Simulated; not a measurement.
# La2B4C4, PBE: a self-consistent calculation at fixed positions

Program: an electronic-structure code (development build), plane waves with its own PAW datasets. The cell matches entry 1526157 of the Crystallography Open Database, at 1.017 times its volume per atom.

## Input

Lengths are in Å, energies in eV and positions fractional. Keys for the starting density, mixing and convergence are left out.

```yaml
crystal:
  lattice:
    - [5.431695, 0.0, 0.0]
    - [0.0, 5.431695, 0.0]
    - [0.0, 0.0, 3.980461]
  atoms:
    - { symbol: La, position: [0.0, 0.0, 0.0] }
    - { symbol: La, position: [0.5, 0.5, 0.0] }
    - { symbol: B, position: [0.3613, 0.8613, 0.5] }
    - { symbol: B, position: [0.1387, 0.3613, 0.5] }
    - { symbol: B, position: [0.6387, 0.1387, 0.5] }
    - { symbol: B, position: [0.8613, 0.6387, 0.5] }
    - { symbol: C, position: [0.1601, 0.6601, 0.5] }
    - { symbol: C, position: [0.3399, 0.1601, 0.5] }
    - { symbol: C, position: [0.8399, 0.3399, 0.5] }
    - { symbol: C, position: [0.6601, 0.8399, 0.5] }
kpoints:
  mp_grid: { grid: [4, 4, 5], shift: [0.5, 0.5, 0.5] }
magnetization:
  spin_polarized: false
scf:
  occupations: { method: cold, width: 0.0538 }
  lower_state_search: "off"
hamiltonian:
  pseudopotentials: { kind: paw }
  xc: pbe
basis:
  ecutwfc: 420
```

## Result

- Free energy: -14131.9235 eV per cell, -1413.1923 eV per atom (its zero depends on the PAW datasets)
- Energy extrapolated to zero smearing: -14131.9243 eV per cell
- Valence electrons: 50
- k-points at the start of the run: 9
- Spin: not polarised

Electrons near each atom are the smooth valence density's integral over a sphere (radii in Å: La 1.40, B 1.15, C 1.06). The spheres may overlap, only waves up to 11 Å⁻¹ are summed, and the values aren't ionic charges.

| Atom | Electrons |
|---|---|
| La 1 | 8.28 |
| La 2 | 8.28 |
| B 3 | 3.68 |
| B 4 | 3.68 |
| B 5 | 3.68 |
| B 6 | 3.68 |
| C 7 | 4.23 |
| C 8 | 4.23 |
| C 9 | 4.23 |
| C 10 | 4.23 |

Long-wave Fourier components of the smooth valence density, as its integral over the cell times exp(-iG·r), in electrons:

| h k l | d, Å | Re | Im |
|---|---|---|---|
| 0 0 1 | 3.981 | -7.89 | 0.00 |
| 1 1 0 | 3.841 | 4.98 | 0.00 |
| 1 -1 0 | 3.841 | 4.98 | 0.00 |
| 1 1 1 | 2.764 | 11.4 | 0.00 |
| 1 1 -1 | 2.764 | 11.4 | 0.00 |
| 1 -1 1 | 2.764 | 11.4 | 0.00 |
| 1 -1 -1 | 2.764 | 11.4 | 0.00 |
| 0 2 0 | 2.716 | 1.93 | 0.00 |
| 2 0 0 | 2.716 | 1.93 | 0.00 |
| 1 2 0 | 2.429 | -2.87 | 0.00 |
| 1 -2 0 | 2.429 | 2.87 | 0.00 |
| 2 1 0 | 2.429 | 2.87 | 0.00 |
| 2 -1 0 | 2.429 | -2.87 | 0.00 |
| 0 2 1 | 2.243 | 7.62 | 0.00 |

This state isn't known to be the ground state.
